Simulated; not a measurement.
# Tl4In4S8, a composed functional: a self-consistent calculation at fixed positions

Program: an electronic-structure code (development build), plane waves with its own PAW datasets. The cell is a known structure type with other elements put in, at an estimated volume, with no exact symmetry. It was generated, and needn't be a real material.

## Input

Lengths are in Å, energies in eV and positions fractional. Keys for the starting density, mixing and convergence are left out.

```yaml
crystal:
  lattice:
    - [-0.08770989, 4.70711603, -0.11840341]
    - [6.29654372, -2.48143388, 0.01523626]
    - [2.0180531, 0.31139968, -13.59649551]
  atoms:
    - { symbol: Tl, position: [0.049127, 0.984114, 0.756435] }
    - { symbol: Tl, position: [0.003054, 0.998181, 0.232294] }
    - { symbol: Tl, position: [0.565541, 0.022497, 0.510562] }
    - { symbol: Tl, position: [0.534418, 0.030435, 0.01139] }
    - { symbol: In, position: [0.225022, 0.510702, 0.404993] }
    - { symbol: In, position: [0.33593, 0.561188, 0.873316] }
    - { symbol: In, position: [0.783346, 0.448221, 0.637422] }
    - { symbol: In, position: [0.729334, 0.50816, 0.13013] }
    - { symbol: S, position: [0.534859, 0.298385, 0.329719] }
    - { symbol: S, position: [0.796555, 0.307321, 0.800218] }
    - { symbol: S, position: [0.532739, 0.710828, 0.702717] }
    - { symbol: S, position: [0.219122, 0.740714, 0.202757] }
    - { symbol: S, position: [0.285077, 0.217011, 0.595196] }
    - { symbol: S, position: [0.965516, 0.195782, 0.081528] }
    - { symbol: S, position: [0.753128, 0.802893, 0.419921] }
    - { symbol: S, position: [0.021998, 0.768036, 0.917494] }
kpoints:
  mp_grid: { grid: [4, 3, 2], shift: [0.0, 0.5, 0.5] }
magnetization:
  spin_polarized: false
scf:
  occupations: { method: fermi_dirac, width: 0.0468 }
  lower_state_search: "off"
hamiltonian:
  pseudopotentials: { kind: paw }
  xc: { exchange: rpw86, correlation: pbe }
basis:
  ecutwfc: 420
```

## Result

- Free energy: -76020.9284 eV per cell, -4751.3080 eV per atom (its zero depends on the PAW datasets)
- Energy extrapolated to zero smearing: -76020.8990 eV per cell
- Valence electrons: 152
- k-points at the start of the run: 12
- Spin: not polarised

Electrons near each atom are the smooth valence density's integral over a sphere (radii in Å: Tl 1.40, In 1.40, S 1.32). The spheres may overlap, only waves up to 11 Å⁻¹ are summed, and the values aren't ionic charges.

| Atom | Electrons |
|---|---|
| Tl 1 | 11.33 |
| Tl 2 | 11.38 |
| Tl 3 | 11.29 |
| Tl 4 | 11.38 |
| In 5 | 11.33 |
| In 6 | 11.45 |
| In 7 | 11.55 |
| In 8 | 11.35 |
| S 9 | 5.18 |
| S 10 | 5.33 |
| S 11 | 5.35 |
| S 12 | 5.35 |
| S 13 | 5.40 |
| S 14 | 5.52 |
| S 15 | 5.30 |
| S 16 | 5.30 |

Long-wave Fourier components of the smooth valence density, as the integral over the cell of the density times exp(-iG·r), in electrons:

| h k l | d, Å | Re | Im |
|---|---|---|---|
| 0 0 1 | 13.569 | -0.04 | 3.19 |
| 0 0 2 | 6.784 | -4.02 | -3.99 |
| 0 1 0 | 6.174 | 0.20 | -0.03 |
| 0 1 1 | 5.980 | 3.06 | 2.41 |
| 0 1 -1 | 5.317 | 2.56 | 8.09 |
| 0 1 2 | 4.966 | -7.98 | -9.57 |
| 0 0 3 | 4.523 | -6.83 | -6.91 |
| 1 -1 0 | 4.462 | -2.34 | -1.92 |
| 1 0 0 | 4.326 | -1.02 | 5.97 |
| 0 1 -2 | 4.250 | 13.9 | 0.40 |
| 1 0 1 | 4.249 | 5.22 | -2.70 |
| 1 -1 -1 | 4.247 | -0.12 | -1.68 |
| 1 -1 1 | 4.229 | -1.57 | -5.79 |
| 1 0 -1 | 4.005 | 4.44 | 2.54 |

This state isn't known to be the ground state.
